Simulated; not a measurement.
# Li4Au4O8, PBE: a self-consistent calculation at fixed positions

Program: an electronic-structure code (development build), plane waves with its own PAW datasets. The cell is a known structure type with other elements put in, then strained and with its atoms displaced. It was generated, and needn't be a real material.

## Input

Lengths are in Å, energies in eV and positions fractional. Keys for the starting density, mixing and convergence are left out.

```yaml
crystal:
  lattice:
    - [5.79866, -0.070161, 0.003772]
    - [-0.070906, 5.779229, 0.043511]
    - [-2.831253, 0.07258, 5.252961]
  atoms:
    - { symbol: Li, position: [0.246555, 0.640538, 0.000912] }
    - { symbol: Li, position: [0.743363, 0.126184, 0.486982] }
    - { symbol: Li, position: [0.749703, 0.367016, 0.999747] }
    - { symbol: Li, position: [0.29188, 0.870232, 0.523318] }
    - { symbol: Au, position: [0.243875, 0.145206, 0.012064] }
    - { symbol: Au, position: [0.781534, 0.61724, 0.490507] }
    - { symbol: Au, position: [0.725235, 0.875934, 0.968422] }
    - { symbol: Au, position: [0.246898, 0.357693, 0.482578] }
    - { symbol: O, position: [0.004196, 0.11095, 0.209122] }
    - { symbol: O, position: [0.005961, 0.630459, 0.301479] }
    - { symbol: O, position: [0.956013, 0.857874, 0.77599] }
    - { symbol: O, position: [0.996124, 0.357273, 0.664754] }
    - { symbol: O, position: [0.456824, 0.095063, 0.747038] }
    - { symbol: O, position: [0.561084, 0.609893, 0.746225] }
    - { symbol: O, position: [0.553071, 0.889795, 0.241879] }
    - { symbol: O, position: [0.415926, 0.386622, 0.260467] }
kpoints:
  mp_grid: { grid: [4, 3, 4], shift: [0.5, 0.5, 0.5] }
magnetization:
  spin_polarized: false
scf:
  occupations: { method: fermi_dirac }
  lower_state_search: "off"
hamiltonian:
  pseudopotentials: { kind: paw }
  xc: pbe
basis:
  ecutwfc: 420
```

## Result

- Free energy: -57942.9491 eV per cell, -3621.4343 eV per atom (its zero depends on the PAW datasets)
- Energy extrapolated to zero smearing: -57942.8459 eV per cell
- Valence electrons: 136
- k-points at the start of the run: 24
- Spin: not polarised

Electrons near each atom are the smooth valence density's integral over a sphere (radii in Å: Li 1.40, Au 1.40, O 0.95). The spheres may overlap, only waves up to 11 Å⁻¹ are summed, and the values aren't ionic charges.

| Atom | Electrons |
|---|---|
| Li 1 | 3.05 |
| Li 2 | 3.44 |
| Li 3 | 3.11 |
| Li 4 | 3.57 |
| Au 5 | 18.01 |
| Au 6 | 18.18 |
| Au 7 | 18.22 |
| Au 8 | 18.16 |
| O 9 | 5.63 |
| O 10 | 5.62 |
| O 11 | 5.61 |
| O 12 | 5.69 |
| O 13 | 5.69 |
| O 14 | 5.64 |
| O 15 | 5.59 |
| O 16 | 5.72 |

Long-wave Fourier components of the smooth valence density, as its integral over the cell times exp(-iG·r), in electrons:

| h k l | d, Å | Re | Im |
|---|---|---|---|
| 0 1 0 | 5.777 | 0.46 | -2.27 |
| 0 0 1 | 5.254 | -2.77 | -0.97 |
| 1 0 0 | 5.106 | 2.32 | 0.46 |
| 1 0 -1 | 5.046 | 1.56 | 2.00 |
| 0 1 1 | 3.916 | 32.0 | 4.14 |
| 0 1 -1 | 3.859 | 40.2 | -2.01 |
| 1 -1 -1 | 3.856 | 2.99 | 6.11 |
| 1 -1 0 | 3.854 | 35.6 | 2.03 |
| 1 1 0 | 3.799 | -43.8 | 0.42 |
| 1 1 -1 | 3.748 | 1.00 | -0.43 |
| 1 0 1 | 3.017 | -11.0 | -1.49 |
| 1 0 -2 | 2.980 | 9.25 | 0.52 |
| 2 0 -1 | 2.898 | -1.97 | -9.95 |
| 0 2 0 | 2.889 | -2.25 | 0.14 |

This state isn't known to be the ground state.
